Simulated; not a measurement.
# Na3F3O3Mo, PBE: a self-consistent calculation at fixed positions

Program: an electronic-structure code (development build), plane waves with its own PAW datasets. The cell is strained, with displaced atoms. It was generated, and needn't be a real material.

## Input

Lengths are in Å, energies in eV and positions fractional. Keys for the starting density, mixing and convergence are left out.

```yaml
crystal:
  lattice:
    - [-0.005195, -3.184642, 4.563463]
    - [2.682491, -1.693896, -4.560027]
    - [5.771376, 0.008764, -0.000467]
  atoms:
    - { symbol: Na, position: [0.242959, 0.46319, 0.315146] }
    - { symbol: F, position: [0.820232, 0.940802, 0.699012] }
    - { symbol: F, position: [0.349057, 0.174934, 0.686769] }
    - { symbol: F, position: [0.123989, 0.470985, 0.70297] }
    - { symbol: O, position: [0.271552, 0.181043, 0.127398] }
    - { symbol: O, position: [0.705023, 0.944469, 0.165851] }
    - { symbol: O, position: [0.901861, 0.583626, 0.149975] }
    - { symbol: Mo, position: [0.025632, 0.013391, 0.985237] }
    - { symbol: Na, position: [0.745524, 0.483016, 0.777529] }
    - { symbol: Na, position: [0.518399, 0.998132, 0.490005] }
kpoints:
  mp_grid: { grid: [4, 5, 4], shift: [0.0, 0.5, 0.5] }
magnetization:
  spin_polarized: false
scf:
  occupations: { method: fermi_dirac, width: 0.0663 }
  lower_state_search: "off"
hamiltonian:
  pseudopotentials: { kind: paw }
  xc: pbe
basis:
  ecutwfc: 420
```

## Result

- Free energy: -13550.6777 eV per cell, -1355.0678 eV per atom (its zero depends on the PAW datasets)
- Energy extrapolated to zero smearing: -13550.6777 eV per cell
- Valence electrons: 80
- k-points at the start of the run: 40
- Spin: not polarised

Electrons near each atom are the smooth valence density's integral over a sphere (radii in Å: Na 1.40, F 0.96, O 0.95, Mo 1.40). The spheres may overlap, only waves up to 11 Å⁻¹ are summed, and the values aren't ionic charges.

| Atom | Electrons |
|---|---|
| Na 1 | 8.42 |
| F 2 | 6.76 |
| F 3 | 6.78 |
| F 4 | 6.77 |
| O 5 | 5.81 |
| O 6 | 5.69 |
| O 7 | 5.70 |
| Mo 8 | 14.25 |
| Na 9 | 8.44 |
| Na 10 | 8.47 |

Long-wave Fourier components of the smooth valence density, as its integral over the cell times exp(-iG·r), in electrons:

| h k l | d, Å | Re | Im |
|---|---|---|---|
| 0 0 1 | 4.798 | 4.37 | 6.06 |
| 1 0 0 | 4.577 | 8.34 | -1.57 |
| 0 1 1 | 4.565 | 8.04 | 0.43 |
| 1 -1 0 | 4.561 | 9.95 | 1.65 |
| 1 -1 -1 | 4.007 | 7.64 | -9.93 |
| 0 1 0 | 4.002 | 7.32 | -7.83 |
| 1 0 1 | 4.000 | 9.68 | 6.54 |
| 1 0 -1 | 2.889 | 20.6 | 1.62 |
| 0 1 2 | 2.882 | 19.9 | -6.02 |
| 1 -1 1 | 2.878 | 21.4 | -6.50 |
| 1 1 1 | 2.782 | 15.9 | -4.75 |
| 2 -1 0 | 2.782 | 13.7 | -1.79 |
| 1 -2 -1 | 2.777 | 13.9 | -3.08 |
| 1 -1 -2 | 2.474 | 1.03 | 1.39 |

This state isn't known to be the ground state.
